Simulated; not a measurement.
# Sr2N4H8, r2SCAN: a self-consistent calculation at fixed positions

Program: an electronic-structure code (development build), plane waves with its own PAW datasets. The cell is a slab in vacuum. It was generated, and needn't be a real material.

## Input

Lengths are in Å, energies in eV and positions fractional. Keys for the starting density, mixing and convergence are left out.

```yaml
crystal:
  lattice:
    - [5.261176, 0.0, 0.0]
    - [-2.570108, -6.132539, 0.0]
    - [0.0, 0.0, 20.78028591]
  atoms:
    - { symbol: Sr, position: [0.01995, 0.045789, 0.40904153] }
    - { symbol: Sr, position: [0.322371, 0.640982, 0.46709025] }
    - { symbol: "N", position: [0.837463, 0.656341, 0.46581873] }
    - { symbol: "N", position: [0.138386, 0.258425, 0.52283977] }
    - { symbol: "N", position: [0.516137, 0.023353, 0.41341728] }
    - { symbol: "N", position: [0.415502, 0.828, 0.58564365] }
    - { symbol: H, position: [0.61757, 0.914909, 0.57093741] }
    - { symbol: H, position: [0.720833, 0.448065, 0.59095847] }
    - { symbol: H, position: [0.298184, 0.924348, 0.57476865] }
    - { symbol: H, position: [0.600232, 0.186018, 0.43757781] }
    - { symbol: H, position: [0.920802, 0.165634, 0.53830257] }
    - { symbol: H, position: [0.750672, 0.505237, 0.44591884] }
    - { symbol: H, position: [0.237294, 0.167421, 0.53631387] }
    - { symbol: H, position: [0.819392, 0.621023, 0.51593006] }
kpoints:
  mp_grid: { grid: [4, 3, 1], shift: [0.5, 0.0, 0.0] }
magnetization:
  spin_polarized: false
scf:
  occupations: { method: fermi_dirac }
  lower_state_search: "off"
hamiltonian:
  pseudopotentials: { kind: paw }
  xc: r2scan
efield:
  axis: 3
  dipole_correction: true
basis:
  ecutwfc: 500
```

## Result

- Free energy: -8776.3574 eV per cell, -626.8827 eV per atom (its zero depends on the PAW datasets)
- Energy extrapolated to zero smearing: -8776.2035 eV per cell
- Valence electrons: 48
- k-points at the start of the run: 6
- Spin: not polarised

Electrons near each atom are the smooth valence density's integral over a sphere (radii in Å: Sr 1.40, N 1.02, H 0.66). The spheres may overlap, only waves up to 11 Å⁻¹ are summed, and the values aren't ionic charges.

| Atom | Electrons |
|---|---|
| Sr 1 | 8.03 |
| Sr 2 | 8.05 |
| N 3 | 5.24 |
| N 4 | 5.13 |
| N 5 | 4.80 |
| N 6 | 4.99 |
| H 7 | 0.93 |
| H 8 | 0.43 |
| H 9 | 0.88 |
| H 10 | 0.82 |
| H 11 | 0.80 |
| H 12 | 0.98 |
| H 13 | 1.04 |
| H 14 | 0.88 |

Long-wave Fourier components of the smooth valence density, as its integral over the cell times exp(-iG·r), in electrons:

| h k l | d, Å | Re | Im |
|---|---|---|---|
| 0 0 1 | 20.780 | -43.4 | -6.23 |
| 0 0 2 | 10.390 | 31.5 | 10.4 |
| 0 0 3 | 6.927 | -16.4 | -11.6 |
| 0 1 0 | 6.133 | 7.03 | 5.47 |
| 0 1 1 | 5.882 | -6.05 | -8.68 |
| 0 1 -1 | 5.882 | -3.77 | -1.61 |
| 0 1 2 | 5.281 | 0.65 | 9.38 |
| 0 1 -2 | 5.281 | -1.70 | -0.97 |
| 0 0 4 | 5.195 | 2.79 | 9.98 |
| 1 0 0 | 4.852 | -0.04 | -6.45 |
| 1 -1 0 | 4.818 | -0.04 | 6.51 |
| 1 0 1 | 4.725 | 0.96 | 3.47 |
| 1 0 -1 | 4.725 | -1.51 | 8.69 |
| 1 -1 1 | 4.693 | -1.23 | -8.47 |

This state isn't known to be the ground state.
